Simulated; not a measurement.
# NbS2, a composed functional: a self-consistent calculation at fixed positions

Program: an electronic-structure code (development build), plane waves with its own PAW datasets. The cell matches entry 1540868 of the Crystallography Open Database, at 1.043 times its volume per atom.

## Input

Lengths are in Å, energies in eV and positions fractional. Keys for the starting density, mixing and convergence are left out.

```yaml
crystal:
  lattice:
    - [1.67919721, 2.87014958, 0.0]
    - [1.67919721, -2.87014958, 0.0]
    - [1.19258492, 0.0, -22.53013168]
  atoms:
    - { symbol: Nb, position: [0.9284, 0.0716, 0.0] }
    - { symbol: S, position: [0.2895, 0.7617, 0.92891] }
    - { symbol: S, position: [0.2383, 0.7105, 0.07109] }
kpoints:
  mp_grid: { grid: [6, 6, 1], shift: [0.5, 0.5, 0.0] }
magnetization:
  spin_polarized: false
scf:
  occupations: { method: methfessel_paxton, width: 0.1865 }
  lower_state_search: "off"
hamiltonian:
  pseudopotentials: { kind: paw }
  xc:
    exchange: { pbe: { weight: 1.0, kappa: 0.924, mu: 0.2689 } }
    correlation: pbesol
basis:
  ecutwfc: 420
```

## Result

- Free energy: -6427.5379 eV per cell, -2142.5126 eV per atom (its zero depends on the PAW datasets)
- Energy extrapolated to zero smearing: -6427.5376 eV per cell
- Valence electrons: 25
- k-points at the start of the run: 12
- Spin: not polarised

Electrons near each atom are the smooth valence density's integral over a sphere (radii in Å: Nb 1.40, S 1.32). The spheres may overlap, only waves up to 11 Å⁻¹ are summed, and the values aren't ionic charges.

| Atom | Electrons |
|---|---|
| Nb 1 | 11.39 |
| S 2 | 5.40 |
| S 3 | 5.40 |

Long-wave Fourier components of the smooth valence density, as the integral over the cell of the density times exp(-iG·r), in electrons:

| h k l | d, Å | Re | Im |
|---|---|---|---|
| 0 0 1 | 22.530 | 23.5 | 0.00 |
| 0 0 2 | 11.265 | 19.3 | 0.00 |
| 0 0 3 | 7.510 | 13.8 | 0.00 |
| 0 0 4 | 5.633 | 8.42 | 0.00 |
| 0 0 5 | 4.506 | 4.30 | 0.00 |
| 0 0 6 | 3.755 | 2.00 | 0.00 |
| 0 0 7 | 3.219 | 1.40 | 0.00 |
| 0 1 0 | 2.896 | 5.42 | 2.08 |
| 1 0 0 | 2.896 | 5.42 | -2.08 |
| 0 1 1 | 2.889 | 5.42 | 1.93 |
| 1 0 1 | 2.889 | 5.42 | -1.93 |
| 1 -1 0 | 2.870 | -0.83 | 5.89 |
| 0 1 -1 | 2.856 | 5.40 | 1.21 |
| 1 0 -1 | 2.856 | 5.40 | -1.21 |

This state isn't known to be the ground state.
